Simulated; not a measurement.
# Bi2PrBrO4, PBE: a self-consistent calculation at fixed positions

Program: an electronic-structure code (development build), plane waves with its own PAW datasets. The cell matches entry 1526509 of the Crystallography Open Database, at 1.024 times its volume per atom.

## Input

Lengths are in Å, energies in eV and positions fractional. Keys for the starting density, mixing and convergence are left out.

```yaml
crystal:
  lattice:
    - [3.96862656, 0.0, 0.0]
    - [0.0, 3.96862656, 0.0]
    - [0.0, 0.0, 9.30397251]
  atoms:
    - { symbol: Bi, position: [0.5, 0.5, 0.7234] }
    - { symbol: Bi, position: [0.5, 0.5, 0.2766] }
    - { symbol: Pr, position: [0.0, 0.0, 0.0] }
    - { symbol: Br, position: [0.0, 0.0, 0.5] }
    - { symbol: O, position: [0.5, 0.0, 0.84] }
    - { symbol: O, position: [0.0, 0.5, 0.84] }
    - { symbol: O, position: [0.5, 0.0, 0.16] }
    - { symbol: O, position: [0.0, 0.5, 0.16] }
kpoints:
  mp_grid: { grid: [5, 5, 2], shift: [0.5, 0.5, 0.5] }
magnetization:
  spin_polarized: true
scf:
  occupations: { method: fermi_dirac }
hamiltonian:
  pseudopotentials: { kind: paw }
  xc: pbe
total_charge: -1
basis:
  ecutwfc: 420
```

## Result

- Free energy: -36774.6766 eV per cell, -4596.8346 eV per atom (its zero depends on the PAW datasets)
- Energy extrapolated to zero smearing: -36774.5482 eV per cell
- Valence electrons: 75
- k-points at the start of the run: 25 (the crystal's symmetry wasn't imposed)
- Spin: collinear
- Total spin moment of the cell: about 2.3 μB

Electrons near each atom are the smooth valence density's integral over a sphere (radii in Å: Bi 1.40, Pr 1.40, Br 1.40, O 0.95). The spheres may overlap, only waves up to 11 Å⁻¹ are summed, and the values aren't ionic charges. The spin moments are the program's own, from other spheres that don't overlap.

| Atom | Electrons | Spin moment, μB |
|---|---|---|
| Bi 1 | 12.81 | 0.01 |
| Bi 2 | 12.81 | 0.01 |
| Pr 3 | 10.54 | 2.05 |
| Br 4 | 6.13 | 0.01 |
| O 5 | 5.69 | -0.01 |
| O 6 | 5.69 | -0.01 |
| O 7 | 5.69 | -0.01 |
| O 8 | 5.69 | -0.01 |

Long-wave Fourier components of the smooth valence density, as its integral over the cell times exp(-iG·r), in electrons:

| h k l | d, Å | Re | Im |
|---|---|---|---|
| 0 0 1 | 9.304 | 13.3 | 0.00 |
| 0 0 2 | 4.652 | -16.2 | 0.00 |
| 0 1 0 | 3.969 | -7.85 | 0.00 |
| 1 0 0 | 3.969 | -7.85 | 0.00 |
| 0 1 1 | 3.650 | 6.56 | 0.00 |
| 0 1 -1 | 3.650 | 6.56 | 0.00 |
| 1 0 1 | 3.650 | 6.56 | 0.00 |
| 1 0 -1 | 3.650 | 6.56 | 0.00 |
| 0 0 3 | 3.101 | -7.69 | 0.00 |
| 0 1 2 | 3.019 | 23.6 | 0.00 |
| 0 1 -2 | 3.019 | 23.6 | 0.00 |
| 1 0 2 | 3.019 | 23.6 | 0.00 |
| 1 0 -2 | 3.019 | 23.6 | 0.00 |
| 1 1 0 | 2.806 | 5.05 | 0.00 |

This state isn't known to be the ground state. An open f shell has many self-consistent states, and a run often ends in a higher one.
